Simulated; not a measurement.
# Ag7Zn8, PBE: a self-consistent calculation at fixed positions

Program: an electronic-structure code (development build), plane waves with its own PAW datasets. The cell is a crystal's, with a point defect. It was generated, and needn't be a real material.

## Input

Lengths are in Å, energies in eV and positions fractional. Keys for the starting density, mixing and convergence are left out.

```yaml
crystal:
  lattice:
    - [6.246207, 0.044988, 0.068548]
    - [0.044988, 6.196768, -0.038889]
    - [0.068548, -0.038889, 6.102761]
  atoms:
    - { symbol: Ag, position: [0.990956, 0.011362, 0.010888] }
    - { symbol: Ag, position: [0.026838, 0.504794, 0.995995] }
    - { symbol: Ag, position: [0.479808, 0.032416, 0.007791] }
    - { symbol: Ag, position: [0.485546, 0.996353, 0.484483] }
    - { symbol: Ag, position: [0.502684, 0.488128, 0.977492] }
    - { symbol: Ag, position: [0.500976, 0.499785, 0.484861] }
    - { symbol: Ag, position: [0.007003, 0.988451, 0.504147] }
    - { symbol: Zn, position: [0.299919, 0.222572, 0.227073] }
    - { symbol: Zn, position: [0.248737, 0.747508, 0.241268] }
    - { symbol: Zn, position: [0.751514, 0.210488, 0.276594] }
    - { symbol: Zn, position: [0.76328, 0.250816, 0.738579] }
    - { symbol: Zn, position: [0.723375, 0.749711, 0.232614] }
    - { symbol: Zn, position: [0.75031, 0.763045, 0.755954] }
    - { symbol: Zn, position: [0.264731, 0.246013, 0.74289] }
    - { symbol: Zn, position: [0.266504, 0.754184, 0.751051] }
kpoints:
  mp_grid: { grid: [3, 3, 3], shift: [0.0, 0.5, 0.5] }
magnetization:
  spin_polarized: false
scf:
  occupations: { method: fermi_dirac }
  lower_state_search: "off"
hamiltonian:
  pseudopotentials: { kind: paw }
  xc: pbe
basis:
  ecutwfc: 420
```

## Result

- Free energy: -79683.5436 eV per cell, -5312.2362 eV per atom (its zero depends on the PAW datasets)
- Energy extrapolated to zero smearing: -79683.4722 eV per cell
- Valence electrons: 229
- k-points at the start of the run: 14
- Spin: not polarised

Electrons near each atom are the smooth valence density's integral over a sphere (radii in Å: Ag 1.40, Zn 1.40). The spheres may overlap, only waves up to 11 Å⁻¹ are summed, and the values aren't ionic charges.

| Atom | Electrons |
|---|---|
| Ag 1 | 18.24 |
| Ag 2 | 18.14 |
| Ag 3 | 18.59 |
| Ag 4 | 18.39 |
| Ag 5 | 18.30 |
| Ag 6 | 18.22 |
| Ag 7 | 18.22 |
| Zn 8 | 11.94 |
| Zn 9 | 11.38 |
| Zn 10 | 11.43 |
| Zn 11 | 11.32 |
| Zn 12 | 11.32 |
| Zn 13 | 11.26 |
| Zn 14 | 11.45 |
| Zn 15 | 11.37 |

Long-wave Fourier components of the smooth valence density, as its integral over the cell times exp(-iG·r), in electrons:

| h k l | d, Å | Re | Im |
|---|---|---|---|
| 1 0 0 | 6.245 | -23.3 | -5.54 |
| 0 1 0 | 6.196 | 22.4 | -3.38 |
| 0 0 1 | 6.101 | 17.7 | -1.71 |
| 1 1 0 | 4.431 | 15.8 | 5.21 |
| 1 0 1 | 4.414 | 14.8 | 0.80 |
| 0 1 -1 | 4.376 | -16.3 | 3.71 |
| 1 -1 0 | 4.366 | 15.1 | -4.50 |
| 0 1 1 | 4.320 | -15.1 | -9.55 |
| 1 0 -1 | 4.316 | 14.4 | -8.53 |
| 1 1 1 | 3.597 | -15.5 | 7.20 |
| 1 -1 1 | 3.593 | -11.2 | 2.37 |
| 1 1 -1 | 3.574 | -20.2 | 3.72 |
| 1 -1 -1 | 3.510 | -8.16 | -2.80 |
| 2 0 0 | 3.122 | 23.1 | 8.16 |

This state isn't known to be the ground state.
